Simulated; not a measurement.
# Ni4C4O12, PBE +U: a self-consistent calculation at fixed positions

Program: an electronic-structure code (development build), plane waves with its own PAW datasets. The cell matches entry 9007712 of the Crystallography Open Database, at 1.000 times its volume per atom.

## Input

Lengths are in Å, energies in eV and positions fractional. Keys for the starting density, mixing and convergence are left out.

```yaml
crystal:
  lattice:
    - [2.30594954, 1.33133747, 4.91188203]
    - [-2.30594954, 1.33133747, 4.91188203]
    - [0.0, -5.32536987, 9.82376405]
  atoms:
    - { symbol: Ni, position: [0.0, 0.0, 0.0], spin: 2.0 }
    - { symbol: Ni, position: [0.0, 0.0, 0.5], spin: 2.0 }
    - { symbol: Ni, position: [0.5, 0.5, 0.25], spin: -2.0 }
    - { symbol: Ni, position: [0.5, 0.5, 0.75], spin: -2.0 }
    - { symbol: C, position: [0.25, 0.25, 0.125] }
    - { symbol: C, position: [0.25, 0.25, 0.625] }
    - { symbol: C, position: [0.75, 0.75, 0.375] }
    - { symbol: C, position: [0.75, 0.75, 0.875] }
    - { symbol: O, position: [0.9701, 0.25, 0.26495] }
    - { symbol: O, position: [0.9701, 0.25, 0.76495] }
    - { symbol: O, position: [0.5299, 0.9701, 0.125] }
    - { symbol: O, position: [0.5299, 0.9701, 0.625] }
    - { symbol: O, position: [0.25, 0.5299, 0.48505] }
    - { symbol: O, position: [0.25, 0.5299, 0.98505] }
    - { symbol: O, position: [0.0299, 0.75, 0.23505] }
    - { symbol: O, position: [0.0299, 0.75, 0.73505] }
    - { symbol: O, position: [0.4701, 0.0299, 0.375] }
    - { symbol: O, position: [0.4701, 0.0299, 0.875] }
    - { symbol: O, position: [0.75, 0.4701, 0.01495] }
    - { symbol: O, position: [0.75, 0.4701, 0.51495] }
kpoints:
  mp_grid: { grid: [5, 5, 3], shift: [0.5, 0.5, 0.0] }
magnetization:
  spin_polarized: true
scf:
  occupations: { method: fermi_dirac }
hamiltonian:
  pseudopotentials: { kind: paw }
  xc: pbe
  hubbard:
    projectors: all-electron-ortho-atomic
    sites: [{ species: Ni, l: d, u_eff: 2.77 }]
basis:
  ecutwfc: 420
```

## Result

- Free energy: -31162.3725 eV per cell, -1558.1186 eV per atom (its zero depends on the PAW datasets)
- Energy extrapolated to zero smearing: -31162.3725 eV per cell
- Valence electrons: 160
- k-points at the start of the run: 38
- Spin: collinear
- Total spin moment of the cell: about 0.0 μB

Electrons near each atom are the smooth valence density's integral over a sphere (radii in Å: Ni 1.38, C 1.06, O 0.95). The spheres may overlap, only waves up to 11 Å⁻¹ are summed, and the values aren't ionic charges. The spin moments are the program's own, from other spheres that don't overlap.

| Atom | Electrons | Spin moment, μB |
|---|---|---|
| Ni 1 | 17.48 | 1.64 |
| Ni 2 | 17.48 | 1.64 |
| Ni 3 | 17.48 | -1.64 |
| Ni 4 | 17.48 | -1.64 |
| C 5 | 5.90 | 0.00 |
| C 6 | 5.90 | 0.00 |
| C 7 | 5.90 | 0.00 |
| C 8 | 5.90 | 0.00 |
| O 9 | 5.98 | 0.00 |
| O 10 | 5.98 | 0.00 |
| O 11 | 5.98 | 0.00 |
| O 12 | 5.98 | 0.00 |
| O 13 | 5.98 | 0.00 |
| O 14 | 5.98 | 0.00 |
| O 15 | 5.98 | 0.00 |
| O 16 | 5.98 | 0.00 |
| O 17 | 5.98 | 0.00 |
| O 18 | 5.98 | 0.00 |
| O 19 | 5.98 | 0.00 |
| O 20 | 5.98 | 0.00 |

Long-wave Fourier components of the smooth valence density, as its integral over the cell times exp(-iG·r), in electrons:

| h k l | d, Å | Re | Im |
|---|---|---|---|
| 1 0 2 | 3.511 | 35.9 | 0.00 |
| 0 1 2 | 3.511 | 35.9 | 0.00 |
| 1 1 0 | 3.511 | 35.9 | 0.00 |
| 1 1 4 | 2.708 | 68.5 | 0.00 |
| 2 1 2 | 2.708 | 68.5 | 0.00 |
| 1 2 2 | 2.708 | 68.5 | 0.00 |
| 2 2 4 | 2.456 | -3.80 | 0.00 |
| 0 1 -2 | 2.306 | 33.3 | 0.00 |
| 1 0 -2 | 2.306 | 33.3 | 0.00 |
| 1 -1 0 | 2.306 | 33.3 | 0.00 |
| 1 0 4 | 2.087 | 29.9 | 0.00 |
| 0 1 4 | 2.087 | -29.9 | 0.00 |
| 2 0 2 | 2.087 | -29.9 | 0.00 |
| 0 2 2 | 2.087 | 29.9 | 0.00 |

This state isn't known to be the ground state.
